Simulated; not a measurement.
# TmP, a composed functional: a self-consistent calculation at fixed positions

Program: an electronic-structure code (development build), plane waves with its own PAW datasets. The cell is a known structure type with other elements put in, at an estimated volume. It was generated, and needn't be a real material.

## Input

Lengths are in Å, energies in eV and positions fractional. Keys for the starting density, mixing and convergence are left out.

```yaml
crystal:
  lattice:
    - [0.0, 2.746469, 2.746469]
    - [2.746469, 0.0, 2.746469]
    - [2.746469, 2.746469, 0.0]
  atoms:
    - { symbol: Tm, position: [0.0, 0.0, 0.0] }
    - { symbol: P, position: [0.5, 0.5, 0.5] }
kpoints:
  mp_grid: { grid: [3, 3, 3], shift: [0, 0, 0] }
magnetization:
  spin_polarized: false
scf:
  occupations: { method: fermi_dirac }
hamiltonian:
  pseudopotentials: { kind: paw }
  xc:
    exchange: pbe
    correlation: pbe
    exx: { coeff: 0.121, omega: 0.192 }
basis:
  ecutwfc: 420
```

## Result

The hybrid ran on the mesh above. Its free energy and density were then corrected to a 6×6×6 mesh, by adding the change that a PBE run showed between the two meshes.

- Free energy: -13668.0365 eV per cell, -6834.0183 eV per atom (its zero depends on the PAW datasets)
- Valence electrons: 28
- Spin: not polarised

Electrons near each atom are the smooth valence density's integral over a sphere (radii in Å: Tm 1.40, P 1.39). The spheres may overlap, only waves up to 11 Å⁻¹ are summed, and the values aren't ionic charges.

| Atom | Electrons |
|---|---|
| Tm 1 | 20.95 |
| P 2 | 4.67 |

Long-wave Fourier components of the smooth valence density, as its integral over the cell times exp(-iG·r), in electrons:

| h k l | d, Å | Re | Im |
|---|---|---|---|
| 0 0 1 | 3.171 | 14.1 | 0.00 |
| 0 1 0 | 3.171 | 14.1 | 0.00 |
| 1 0 0 | 3.171 | 14.1 | 0.00 |
| 1 1 1 | 3.171 | 14.1 | 0.00 |
| 0 1 1 | 2.747 | 16.4 | 0.00 |
| 1 0 1 | 2.747 | 16.4 | 0.00 |
| 1 1 0 | 2.747 | 16.4 | 0.00 |
| 0 1 -1 | 1.942 | 11.4 | 0.00 |
| 1 0 -1 | 1.942 | 11.4 | 0.00 |
| 1 1 2 | 1.942 | 11.4 | 0.00 |
| 1 2 1 | 1.942 | 11.4 | 0.00 |
| 1 -1 0 | 1.942 | 11.4 | 0.00 |
| 2 1 1 | 1.942 | 11.4 | 0.00 |
| 0 1 2 | 1.656 | 9.48 | 0.00 |

A later search on this cell and these settings reached a state 166 meV per atom lower, so the state above isn't the ground state.
